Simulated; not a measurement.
# ReRb2F6, PBE +U: a self-consistent calculation at fixed positions

Program: an electronic-structure code (development build), plane waves with its own PAW datasets. The cell is a known structure type with other elements put in, at an estimated volume. It was generated, and needn't be a real material.

## Input

Lengths are in Å, energies in eV and positions fractional. Keys for the starting density, mixing and convergence are left out.

```yaml
crystal:
  lattice:
    - [0.0, 4.31153525, 4.31153525]
    - [4.31153525, 0.0, 4.31153525]
    - [4.31153525, 4.31153525, 0.0]
  atoms:
    - { symbol: Re, position: [0.0, 0.0, 0.0], spin: 3.0 }
    - { symbol: Rb, position: [0.25, 0.25, 0.25] }
    - { symbol: Rb, position: [0.75, 0.75, 0.75] }
    - { symbol: F, position: [0.771998791, 0.228001209, 0.228001209] }
    - { symbol: F, position: [0.228001209, 0.771998791, 0.771998791] }
    - { symbol: F, position: [0.228001209, 0.771998791, 0.228001209] }
    - { symbol: F, position: [0.771998791, 0.228001209, 0.771998791] }
    - { symbol: F, position: [0.228001209, 0.228001209, 0.771998791] }
    - { symbol: F, position: [0.771998791, 0.771998791, 0.228001209] }
kpoints:
  mp_grid: { grid: [4, 4, 4], shift: [0.0, 0.0, 0.0] }
magnetization:
  spin_polarized: true
scf:
  occupations: { method: fermi_dirac, width: 0.0442 }
hamiltonian:
  pseudopotentials: { kind: paw }
  xc: pbe
  hubbard:
    projectors: all-electron-ortho-atomic
    sites: [{ species: Re, l: d, u_eff: 2.0 }]
basis:
  ecutwfc: 420
```

## Result

- Free energy: -22257.2719 eV per cell, -2473.0302 eV per atom (its zero depends on the PAW datasets)
- Energy extrapolated to zero smearing: -22257.2719 eV per cell
- Valence electrons: 75
- k-points at the start of the run: 8
- Spin: collinear
- Total spin moment of the cell: about 3.0 μB

Electrons near each atom are the smooth valence density's integral over a sphere (radii in Å: Re 1.40, Rb 1.40, F 0.96). The spheres may overlap, only waves up to 11 Å⁻¹ are summed, and the values aren't ionic charges. The spin moments are the program's own, from other spheres that don't overlap.

| Atom | Electrons | Spin moment, μB |
|---|---|---|
| Re 1 | 14.10 | 1.46 |
| Rb 2 | 7.45 | 0.00 |
| Rb 3 | 7.45 | 0.00 |
| F 4 | 6.73 | 0.07 |
| F 5 | 6.73 | 0.07 |
| F 6 | 6.73 | 0.07 |
| F 7 | 6.73 | 0.07 |
| F 8 | 6.73 | 0.07 |
| F 9 | 6.73 | 0.07 |

Eigenvalues of the Hubbard occupation matrices (spin up; spin down):

- Re 1 5d: 0.33 0.33 0.99 0.99 0.99; 0.18 0.18 0.18 0.29 0.29

Long-wave Fourier components of the smooth valence density, as the integral over the cell of the density times exp(-iG·r), in electrons:

| h k l | d, Å | Re | Im |
|---|---|---|---|
| 0 0 1 | 4.979 | 16.7 | 0.00 |
| 0 1 0 | 4.979 | 16.7 | 0.00 |
| 1 0 0 | 4.979 | 16.7 | 0.00 |
| 1 1 1 | 4.979 | 16.7 | 0.00 |
| 0 1 1 | 4.311 | 11.9 | 0.00 |
| 1 0 1 | 4.311 | 11.9 | 0.00 |
| 1 1 0 | 4.311 | 11.9 | 0.00 |
| 0 1 -1 | 3.049 | 6.48 | 0.00 |
| 1 0 -1 | 3.049 | 6.48 | 0.00 |
| 1 1 2 | 3.049 | 6.48 | 0.00 |
| 1 2 1 | 3.049 | 6.48 | 0.00 |
| 1 -1 0 | 3.049 | 6.48 | 0.00 |
| 2 1 1 | 3.049 | 6.48 | 0.00 |
| 0 1 2 | 2.600 | 5.60 | 0.00 |

This state isn't known to be the ground state.
